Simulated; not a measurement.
# Lu2Ag4, a composed functional: a self-consistent calculation at fixed positions

Program: an electronic-structure code (development build), plane waves with its own PAW datasets. The cell is a known structure type with other elements put in, at an estimated volume. It was generated, and needn't be a real material.

## Input

Lengths are in Å, energies in eV and positions fractional. Keys for the starting density, mixing and convergence are left out.

```yaml
crystal:
  lattice:
    - [-2.36791, 3.757872, 3.965756]
    - [4.735819, 0.0, 0.0]
    - [2.36791, 3.757872, -3.965756]
  atoms:
    - { symbol: Lu, position: [0.3, 0.05, 0.2] }
    - { symbol: Lu, position: [0.7, 0.95, 0.8] }
    - { symbol: Ag, position: [0.89, 0.335, 0.22] }
    - { symbol: Ag, position: [0.28, 0.335, 0.61] }
    - { symbol: Ag, position: [0.11, 0.665, 0.78] }
    - { symbol: Ag, position: [0.72, 0.665, 0.39] }
kpoints:
  mp_grid: { grid: [4, 5, 4], shift: [0.5, 0.0, 0.5] }
magnetization:
  spin_polarized: false
scf:
  occupations: { method: fermi_dirac }
  lower_state_search: "off"
hamiltonian:
  pseudopotentials: { kind: paw }
  xc: { exchange: { rpw86: 0.85, slater: 0.15 }, correlation: lda }
basis:
  ecutwfc: 420
```

## Result

- Free energy: -60275.2113 eV per cell, -10045.8685 eV per atom (its zero depends on the PAW datasets)
- Energy extrapolated to zero smearing: -60275.1522 eV per cell
- Valence electrons: 126
- k-points at the start of the run: 26
- Spin: not polarised

Electrons near each atom are the smooth valence density's integral over a sphere (radii in Å: Lu 1.40, Ag 1.40). The spheres may overlap, only waves up to 11 Å⁻¹ are summed, and the values aren't ionic charges.

| Atom | Electrons |
|---|---|
| Lu 1 | 22.67 |
| Lu 2 | 22.67 |
| Ag 3 | 18.15 |
| Ag 4 | 18.15 |
| Ag 5 | 18.15 |
| Ag 6 | 18.15 |

Long-wave Fourier components of the smooth valence density, as the integral over the cell of the density times exp(-iG·r), in electrons:

| h k l | d, Å | Re | Im |
|---|---|---|---|
| 0 0 1 | 5.455 | -5.99 | 0.00 |
| 1 0 0 | 5.455 | 5.99 | 0.00 |
| 1 -1 -1 | 4.066 | 6.91 | 0.00 |
| 0 1 0 | 4.066 | 6.90 | 0.00 |
| 1 0 -1 | 3.966 | 2.94 | 0.00 |
| 1 0 1 | 3.758 | 6.57 | 0.00 |
| 1 -1 -2 | 2.819 | 33.6 | 0.00 |
| 2 -1 -1 | 2.819 | -33.6 | 0.00 |
| 0 1 -1 | 2.819 | 33.6 | 0.00 |
| 1 1 0 | 2.819 | -33.6 | 0.00 |
| 0 1 2 | 2.760 | -49.5 | 0.00 |
| 1 1 1 | 2.760 | -49.5 | 0.00 |
| 1 -1 1 | 2.760 | -49.5 | 0.00 |
| 2 -1 0 | 2.760 | -49.5 | 0.00 |

This state isn't known to be the ground state.
